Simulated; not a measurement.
# V2Se2O2, r2SCAN with spin-orbit coupling: a self-consistent calculation at fixed positions

Program: an electronic-structure code (development build), plane waves with its own PAW datasets. The cell is a known structure type with other elements put in, then strained and with its atoms displaced. It was generated, and needn't be a real material.

## Input

Lengths are in Å, energies in eV and positions fractional. Keys for the starting density, mixing and convergence are left out.

```yaml
crystal:
  lattice:
    - [3.706937, 0.011679, -0.000493]
    - [0.010196, 3.185031, -0.021328]
    - [-0.001031, -0.051123, 7.561571]
  atoms:
    - { symbol: V, position: [0.0032, 0.508284, 0.123527] }
    - { symbol: V, position: [0.487138, 0.002216, 0.88819] }
    - { symbol: Se, position: [0.01804, 0.003401, 0.329334] }
    - { symbol: Se, position: [0.494017, 0.526874, 0.674196] }
    - { symbol: O, position: [0.991178, 0.051988, 0.953969] }
    - { symbol: O, position: [0.515219, 0.512847, 0.038055] }
kpoints:
  mp_grid: { grid: [5, 6, 3], shift: [0.5, 0.0, 0.5] }
magnetization:
  noncollinear: true
  spin_orbit: true
scf:
  occupations: { method: fermi_dirac, width: 0.1268 }
hamiltonian:
  pseudopotentials: { kind: paw_fr }
  xc: r2scan
basis:
  ecutwfc: 500
```

## Result

- Free energy: -17922.3050 eV per cell, -2987.0508 eV per atom (its zero depends on the PAW datasets)
- Energy extrapolated to zero smearing: -17922.1657 eV per cell
- Valence electrons: 70
- k-points at the start of the run: 46
- Spin: spinor wavefunctions, with every site's spin moment under 0.01 μB

Electrons near each atom are the smooth valence density's integral over a sphere (radii in Å: V 1.40, Se 1.40, O 0.95). The spheres may overlap, only waves up to 11 Å⁻¹ are summed, and the values aren't ionic charges.

| Atom | Electrons |
|---|---|
| V 1 | 13.19 |
| V 2 | 13.33 |
| Se 3 | 15.33 |
| Se 4 | 15.27 |
| O 5 | 5.86 |
| O 6 | 5.87 |

Long-wave Fourier components of the smooth valence density, as its integral over the cell times exp(-iG·r), in electrons:

| h k l | d, Å | Re | Im |
|---|---|---|---|
| 0 0 1 | 7.561 | 14.6 | -0.21 |
| 0 0 2 | 3.780 | -3.77 | 0.61 |
| 1 0 0 | 3.707 | 0.01 | -2.05 |
| 1 0 -1 | 3.329 | -0.25 | 30.8 |
| 1 0 1 | 3.328 | -1.04 | -29.1 |
| 0 1 0 | 3.185 | -0.08 | 0.90 |
| 0 1 -1 | 2.949 | 0.84 | 4.18 |
| 0 1 1 | 2.921 | -1.09 | -7.16 |
| 1 0 -2 | 2.647 | -2.06 | -4.31 |
| 1 0 2 | 2.647 | 0.23 | 6.87 |
| 0 0 3 | 2.520 | 15.8 | 0.76 |
| 0 1 -2 | 2.452 | -1.80 | -34.6 |
| 1 1 0 | 2.423 | 12.0 | -4.17 |
| 0 1 2 | 2.420 | 3.60 | 31.0 |

A later search on this cell and these settings reached a state 72 meV per atom lower, so the state above isn't the ground state.
